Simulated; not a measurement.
# AgGd, a composed functional: a self-consistent calculation at fixed positions

Program: an electronic-structure code (development build), plane waves with its own PAW datasets. The cell matches entry 1509358 of the Crystallography Open Database, at 0.966 times its volume per atom.

## Input

Lengths are in Å, energies in eV and positions fractional. Keys for the starting density, mixing and convergence are left out.

```yaml
crystal:
  lattice:
    - [3.6179082, 0.0, 0.0]
    - [0.0, 3.6179082, 0.0]
    - [0.0, 0.0, 3.6179082]
  atoms:
    - { symbol: Ag, position: [0.0, 0.0, 0.0] }
    - { symbol: Gd, position: [0.5, 0.5, 0.5], spin: 4.9 }
  symmetry: { detect: false, time_reversal: true }
kpoints:
  mp_grid: { grid: [3, 3, 3], shift: [0, 0, 0] }
magnetization:
  spin_polarized: true
scf:
  occupations: { method: gaussian, width: 0.06 }
hamiltonian:
  pseudopotentials: { kind: paw }
  xc:
    exchange: pbe
    correlation: pbe
    exx: { coeff: 0.111, omega: 0.211 }
basis:
  ecutwfc: 420
```

## Result

The hybrid ran on the mesh above. Its free energy and density were then corrected to a 5×5×5 mesh, by adding the change that a PBE run showed between the two meshes.

- Free energy: -16925.8645 eV per cell, -8462.9322 eV per atom (its zero depends on the PAW datasets)
- Valence electrons: 37
- k-points at the start of the run: 14
- Spin: collinear
- Total spin moment of the cell: about 7.4 μB

Electrons near each atom are the smooth valence density's integral over a sphere (radii in Å: Ag 1.40, Gd 1.40). The spheres may overlap, only waves up to 11 Å⁻¹ are summed, and the values aren't ionic charges. The spin moments are the program's own, from other spheres that don't overlap.

| Atom | Electrons | Spin moment, μB |
|---|---|---|
| Ag 1 | 18.17 | 0.14 |
| Gd 2 | 15.69 | 7.44 |

Long-wave Fourier components of the smooth valence density, as its integral over the cell times exp(-iG·r), in electrons:

| h k l | d, Å | Re | Im |
|---|---|---|---|
| 0 0 1 | 3.618 | 2.30 | 0.00 |
| 0 1 0 | 3.618 | 2.30 | 0.00 |
| 1 0 0 | 3.618 | 2.30 | 0.00 |
| 0 1 1 | 2.558 | 19.9 | 0.00 |
| 0 1 -1 | 2.558 | 19.9 | 0.00 |
| 1 0 1 | 2.558 | 19.9 | 0.00 |
| 1 0 -1 | 2.558 | 20.0 | 0.00 |
| 1 1 0 | 2.558 | 19.9 | 0.00 |
| 1 -1 0 | 2.558 | 19.9 | 0.00 |
| 1 1 1 | 2.089 | 1.73 | 0.00 |
| 1 1 -1 | 2.089 | 1.76 | 0.00 |
| 1 -1 1 | 2.089 | 1.76 | 0.00 |
| 1 -1 -1 | 2.089 | 1.76 | 0.00 |
| 0 0 2 | 1.809 | 12.6 | 0.00 |

This state isn't known to be the ground state.
